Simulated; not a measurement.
# Sc2Zn2Si2, a composed functional: a self-consistent calculation at fixed positions

Program: an electronic-structure code (development build), plane waves with its own PAW datasets. The cell is a known structure type with other elements put in, at an estimated volume, with no exact symmetry. It was generated, and needn't be a real material.

## Input

Lengths are in Å, energies in eV and positions fractional. Keys for the starting density, mixing and convergence are left out.

```yaml
crystal:
  lattice:
    - [2.20310967, 3.72933894, 0.04046771]
    - [-2.16417386, 3.70686018, 0.05944428]
    - [-0.03051629, 0.09276114, 6.93542297]
  atoms:
    - { symbol: Sc, position: [0.027576, 0.029084, 0.227738] }
    - { symbol: Sc, position: [0.970517, 0.024203, 0.785547] }
    - { symbol: Zn, position: [0.292758, 0.347747, 0.056238] }
    - { symbol: Zn, position: [0.635841, 0.61919, 0.588089] }
    - { symbol: Si, position: [0.264257, 0.398333, 0.520536] }
    - { symbol: Si, position: [0.686364, 0.62578, 0.98107] }
kpoints:
  mp_grid: { grid: [5, 5, 3], shift: [0.5, 0.5, 0.0] }
magnetization:
  spin_polarized: false
scf:
  occupations: { method: fermi_dirac }
  lower_state_search: "off"
hamiltonian:
  pseudopotentials: { kind: paw }
  xc: { exchange: b88, correlation: pbe }
basis:
  ecutwfc: 420
```

## Result

- Free energy: -12216.8632 eV per cell, -2036.1439 eV per atom (its zero depends on the PAW datasets)
- Energy extrapolated to zero smearing: -12216.8056 eV per cell
- Valence electrons: 54
- k-points at the start of the run: 38
- Spin: not polarised

Electrons near each atom are the smooth valence density's integral over a sphere (radii in Å: Sc 1.40, Zn 1.40, Si 1.40). The spheres may overlap, only waves up to 11 Å⁻¹ are summed, and the values aren't ionic charges.

| Atom | Electrons |
|---|---|
| Sc 1 | 9.52 |
| Sc 2 | 9.62 |
| Zn 3 | 11.53 |
| Zn 4 | 11.51 |
| Si 5 | 3.24 |
| Si 6 | 3.42 |

Long-wave Fourier components of the smooth valence density, as its integral over the cell times exp(-iG·r), in electrons:

| h k l | d, Å | Re | Im |
|---|---|---|---|
| 0 0 1 | 6.933 | 4.49 | 2.63 |
| 1 0 0 | 3.783 | 5.23 | -2.05 |
| 0 1 0 | 3.748 | -0.34 | -3.60 |
| 1 1 0 | 3.717 | 6.51 | -4.65 |
| 0 0 2 | 3.467 | 0.85 | -13.0 |
| 1 0 1 | 3.329 | -4.07 | -13.4 |
| 0 1 1 | 3.327 | -2.58 | -12.6 |
| 1 1 1 | 3.313 | 2.03 | 13.2 |
| 1 0 -1 | 3.312 | 13.7 | -8.50 |
| 0 1 -1 | 3.268 | 9.17 | -8.61 |
| 1 1 -1 | 3.240 | -6.84 | 9.14 |
| 0 1 2 | 2.572 | -16.3 | 8.09 |
| 1 1 2 | 2.570 | -17.4 | 6.98 |
| 1 0 2 | 2.563 | -14.6 | 3.53 |

This state isn't known to be the ground state.
